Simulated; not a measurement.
# Li8Sn3Cu4, PBE: a self-consistent calculation at fixed positions

Program: an electronic-structure code (development build), plane waves with its own PAW datasets. The cell is a crystal's, with a point defect. It was generated, and needn't be a real material.

## Input

Lengths are in Å, energies in eV and positions fractional. Keys for the starting density, mixing and convergence are left out.

```yaml
crystal:
  lattice:
    - [-3.244357, 0.02576, 3.135041]
    - [3.411868, -6.50479, 3.251031]
    - [3.208897, 6.353339, 3.151101]
  atoms:
    - { symbol: Li, position: [0.086847, 0.231505, 0.752218] }
    - { symbol: Li, position: [0.069435, 0.79731, 0.305721] }
    - { symbol: Li, position: [0.462134, 0.254769, 0.267738] }
    - { symbol: Li, position: [0.488526, 0.712321, 0.769177] }
    - { symbol: Sn, position: [0.93862, 0.010463, 0.023583] }
    - { symbol: Sn, position: [0.485809, 0.956742, 0.509411] }
    - { symbol: Sn, position: [0.49303, 0.476405, 0.00927] }
    - { symbol: Cu, position: [0.04646, 0.340966, 0.127876] }
    - { symbol: Cu, position: [0.980692, 0.902884, 0.666254] }
    - { symbol: Cu, position: [0.429612, 0.35846, 0.617454] }
    - { symbol: Cu, position: [0.508101, 0.869161, 0.122512] }
    - { symbol: Li, position: [0.981243, 0.101814, 0.362779] }
    - { symbol: Li, position: [0.063641, 0.639863, 0.875005] }
    - { symbol: Li, position: [0.543328, 0.153346, 0.870378] }
    - { symbol: Li, position: [0.43797, 0.647708, 0.397368] }
kpoints:
  mp_grid: { grid: [4, 3, 3], shift: [0.0, 0.5, 0.0] }
magnetization:
  spin_polarized: false
scf:
  occupations: { method: fermi_dirac }
  lower_state_search: "off"
hamiltonian:
  pseudopotentials: { kind: paw }
  xc: pbe
basis:
  ecutwfc: 420
```

## Result

- Free energy: -46211.3516 eV per cell, -3080.7568 eV per atom (its zero depends on the PAW datasets)
- Energy extrapolated to zero smearing: -46211.2630 eV per cell
- Valence electrons: 142
- k-points at the start of the run: 19
- Spin: not polarised

Electrons near each atom are the smooth valence density's integral over a sphere (radii in Å: Li 1.40, Sn 1.40, Cu 1.40). The spheres may overlap, only waves up to 11 Å⁻¹ are summed, and the values aren't ionic charges.

| Atom | Electrons |
|---|---|
| Li 1 | 2.83 |
| Li 2 | 2.83 |
| Li 3 | 2.72 |
| Li 4 | 2.66 |
| Sn 5 | 12.45 |
| Sn 6 | 12.40 |
| Sn 7 | 12.30 |
| Cu 8 | 18.42 |
| Cu 9 | 18.45 |
| Cu 10 | 18.22 |
| Cu 11 | 18.42 |
| Li 12 | 2.77 |
| Li 13 | 2.62 |
| Li 14 | 2.92 |
| Li 15 | 2.79 |

Long-wave Fourier components of the smooth valence density, as its integral over the cell times exp(-iG·r), in electrons:

| h k l | d, Å | Re | Im |
|---|---|---|---|
| 0 1 0 | 7.600 | 19.1 | -4.75 |
| 0 0 1 | 7.368 | 14.5 | 0.70 |
| 0 1 -1 | 6.426 | -7.75 | -4.28 |
| 0 1 1 | 4.600 | -9.54 | -0.72 |
| 1 0 0 | 4.509 | -11.1 | -10.3 |
| 1 -1 0 | 3.937 | 23.5 | 19.3 |
| 0 2 -1 | 3.933 | 4.18 | -7.16 |
| 1 0 -1 | 3.882 | 9.84 | 4.12 |
| 0 1 -2 | 3.836 | 9.09 | 2.96 |
| 1 1 0 | 3.821 | 4.80 | 7.78 |
| 1 0 1 | 3.811 | 10.8 | 8.36 |
| 0 2 0 | 3.800 | 12.9 | 59.6 |
| 1 -1 1 | 3.709 | 23.2 | 53.5 |
| 0 0 2 | 3.684 | 14.3 | -55.5 |

This state isn't known to be the ground state.
